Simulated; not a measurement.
# FHg, a composed functional: a self-consistent calculation at fixed positions

Program: an electronic-structure code (development build), plane waves with its own PAW datasets. The cell is a known structure type with other elements put in, at an estimated volume. It was generated, and needn't be a real material.

## Input

Lengths are in Å, energies in eV and positions fractional. Keys for the starting density, mixing and convergence are left out.

```yaml
crystal:
  lattice:
    - [3.312938, 0.0, 0.0]
    - [0.0, 3.312938, 0.0]
    - [0.0, 0.0, 3.312938]
  atoms:
    - { symbol: F, position: [0.0, 0.0, 0.0] }
    - { symbol: Hg, position: [0.5, 0.5, 0.5] }
kpoints:
  mp_grid: { grid: [5, 5, 5], shift: [0.0, 0.0, 0.0] }
magnetization:
  spin_polarized: false
scf:
  occupations: { method: cold, width: 0.0315 }
  lower_state_search: "off"
hamiltonian:
  pseudopotentials: { kind: paw }
  xc: { exchange: b88, correlation: pbe }
basis:
  ecutwfc: 420
```

## Result

- Free energy: -14663.8648 eV per cell, -7331.9324 eV per atom (its zero depends on the PAW datasets)
- Energy extrapolated to zero smearing: -14663.8643 eV per cell
- Valence electrons: 27
- k-points at the start of the run: 10
- Spin: not polarised

Electrons near each atom are the smooth valence density's integral over a sphere (radii in Å: F 0.96, Hg 1.40). The spheres may overlap, only waves up to 11 Å⁻¹ are summed, and the values aren't ionic charges.

| Atom | Electrons |
|---|---|
| F 1 | 6.58 |
| Hg 2 | 18.26 |

Long-wave Fourier components of the smooth valence density, as its integral over the cell times exp(-iG·r), in electrons:

| h k l | d, Å | Re | Im |
|---|---|---|---|
| 0 0 1 | 3.313 | -7.66 | 0.00 |
| 0 1 0 | 3.313 | -7.66 | 0.00 |
| 1 0 0 | 3.313 | -7.66 | 0.00 |
| 0 1 1 | 2.343 | 14.4 | 0.00 |
| 0 1 -1 | 2.343 | 14.4 | 0.00 |
| 1 0 1 | 2.343 | 14.4 | 0.00 |
| 1 0 -1 | 2.343 | 14.4 | 0.00 |
| 1 1 0 | 2.343 | 14.4 | 0.00 |
| 1 -1 0 | 2.343 | 14.4 | 0.00 |
| 1 1 1 | 1.913 | -3.57 | 0.00 |
| 1 1 -1 | 1.913 | -3.57 | 0.00 |
| 1 -1 1 | 1.913 | -3.57 | 0.00 |
| 1 -1 -1 | 1.913 | -3.57 | 0.00 |
| 0 0 2 | 1.657 | 8.61 | 0.00 |

This state isn't known to be the ground state.
